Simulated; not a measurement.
# Co2CrGa, PBE0: a self-consistent calculation at fixed positions

Program: an electronic-structure code (development build), plane waves with its own PAW datasets. The cell matches entry 1524165 of the Crystallography Open Database, at 0.983 times its volume per atom.

## Input

Lengths are in Å, energies in eV and positions fractional. Keys for the starting density, mixing and convergence are left out.

```yaml
crystal:
  lattice:
    - [0.0, 2.886346, 2.886346]
    - [2.886346, 0.0, 2.886346]
    - [2.886346, 2.886346, 0.0]
  atoms:
    - { symbol: Co, position: [0.25, 0.25, 0.25] }
    - { symbol: Co, position: [0.75, 0.75, 0.75] }
    - { symbol: Cr, position: [0.0, 0.0, 0.0] }
    - { symbol: Ga, position: [0.5, 0.5, 0.5] }
kpoints:
  mp_grid: { grid: [3, 3, 3], shift: [0, 0, 0] }
magnetization:
  spin_polarized: false
scf:
  occupations: { method: fermi_dirac, width: 0.0544 }
hamiltonian:
  pseudopotentials: { kind: paw }
  xc: pbe0
basis:
  ecutwfc: 420
```

## Result

The hybrid ran on the mesh above. Its free energy and density were then corrected to a 5×5×5 mesh, by adding the change that a PBE run showed between the two meshes.

- Free energy: -17405.2611 eV per cell, -4351.3153 eV per atom (its zero depends on the PAW datasets)
- Valence electrons: 61
- k-points at the start of the run: 4
- Spin: not polarised

Electrons near each atom are the smooth valence density's integral over a sphere (radii in Å: Co 1.39, Cr 1.40, Ga 1.40). The spheres may overlap, only waves up to 11 Å⁻¹ are summed, and the values aren't ionic charges.

| Atom | Electrons |
|---|---|
| Co 1 | 16.90 |
| Co 2 | 16.90 |
| Cr 3 | 13.42 |
| Ga 4 | 12.36 |

Long-wave Fourier components of the smooth valence density, as its integral over the cell times exp(-iG·r), in electrons:

| h k l | d, Å | Re | Im |
|---|---|---|---|
| 0 0 1 | 3.333 | 0.38 | 0.00 |
| 0 1 0 | 3.333 | 0.38 | 0.00 |
| 1 0 0 | 3.333 | 0.38 | 0.00 |
| 1 1 1 | 3.333 | 0.38 | 0.00 |
| 0 1 1 | 2.886 | -6.86 | 0.00 |
| 1 0 1 | 2.886 | -6.86 | 0.00 |
| 1 1 0 | 2.886 | -6.86 | 0.00 |
| 0 1 -1 | 2.041 | 33.2 | 0.00 |
| 1 0 -1 | 2.041 | 33.2 | 0.00 |
| 1 1 2 | 2.041 | 33.2 | 0.00 |
| 1 2 1 | 2.041 | 33.2 | 0.00 |
| 1 -1 0 | 2.041 | 33.2 | 0.00 |
| 2 1 1 | 2.041 | 33.2 | 0.00 |
| 0 1 2 | 1.740 | -0.70 | 0.00 |

This state isn't known to be the ground state.
